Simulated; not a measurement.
# Ag4O4Bi2, PBE: a self-consistent calculation at fixed positions

Program: an electronic-structure code (development build), plane waves with its own PAW datasets. The cell is a known structure type with other elements put in, then strained and with its atoms displaced. It was generated, and needn't be a real material.

## Input

Lengths are in Å, energies in eV and positions fractional. Keys for the starting density, mixing and convergence are left out.

```yaml
crystal:
  lattice:
    - [2.77833, 4.201535, 3.124523]
    - [5.952166, -0.037087, 0.065603]
    - [-2.831473, 4.358013, -3.286989]
  atoms:
    - { symbol: Ag, position: [0.029417, 0.495897, 0.492739] }
    - { symbol: Ag, position: [0.95437, 0.052088, 0.519345] }
    - { symbol: O, position: [0.617631, 0.881316, 0.744661] }
    - { symbol: O, position: [0.260125, 0.635513, 0.141814] }
    - { symbol: O, position: [0.347628, 0.154956, 0.23669] }
    - { symbol: O, position: [0.744772, 0.40687, 0.877718] }
    - { symbol: Bi, position: [0.335205, 0.778306, 0.877723] }
    - { symbol: Bi, position: [0.640693, 0.246505, 0.077443] }
    - { symbol: Ag, position: [0.499173, 0.020923, 0.505345] }
    - { symbol: Ag, position: [0.988709, 0.5066, 0.037775] }
kpoints:
  mp_grid: { grid: [4, 4, 4], shift: [0.5, 0.0, 0.5] }
magnetization:
  spin_polarized: false
scf:
  occupations: { method: gaussian, width: 0.0118 }
  lower_state_search: "off"
hamiltonian:
  pseudopotentials: { kind: paw }
  xc: pbe
basis:
  ecutwfc: 420
```

## Result

- Free energy: -57416.9624 eV per cell, -5741.6962 eV per atom (its zero depends on the PAW datasets)
- Energy extrapolated to zero smearing: -57416.9620 eV per cell
- Valence electrons: 130
- k-points at the start of the run: 32
- Spin: not polarised

Electrons near each atom are the smooth valence density's integral over a sphere (radii in Å: Ag 1.40, O 0.95, Bi 1.40). The spheres may overlap, only waves up to 11 Å⁻¹ are summed, and the values aren't ionic charges.

| Atom | Electrons |
|---|---|
| Ag 1 | 18.36 |
| Ag 2 | 18.18 |
| O 3 | 5.65 |
| O 4 | 5.64 |
| O 5 | 5.69 |
| O 6 | 5.78 |
| Bi 7 | 12.73 |
| Bi 8 | 12.87 |
| Ag 9 | 18.21 |
| Ag 10 | 18.37 |

Long-wave Fourier components of the smooth valence density, as its integral over the cell times exp(-iG·r), in electrons:

| h k l | d, Å | Re | Im |
|---|---|---|---|
| 0 0 1 | 5.192 | -6.74 | 0.13 |
| 1 0 0 | 5.006 | 10.6 | 0.89 |
| 0 1 -1 | 4.916 | -19.1 | -2.49 |
| 1 1 0 | 4.850 | -17.9 | 2.35 |
| 0 1 0 | 4.436 | 0.20 | -6.68 |
| 1 0 1 | 4.277 | -15.3 | -4.03 |
| 1 1 -1 | 4.248 | 3.92 | -10.4 |
| 1 0 -1 | 3.173 | -1.69 | 3.90 |
| 1 1 1 | 3.104 | 24.9 | 1.54 |
| 0 1 -2 | 3.069 | 5.36 | -10.7 |
| 1 -1 1 | 3.055 | -20.8 | -12.1 |
| 1 2 -1 | 2.973 | 3.03 | 4.32 |
| 2 1 0 | 2.962 | -2.86 | 2.99 |
| 0 1 1 | 2.727 | -35.1 | 11.0 |

This state isn't known to be the ground state.
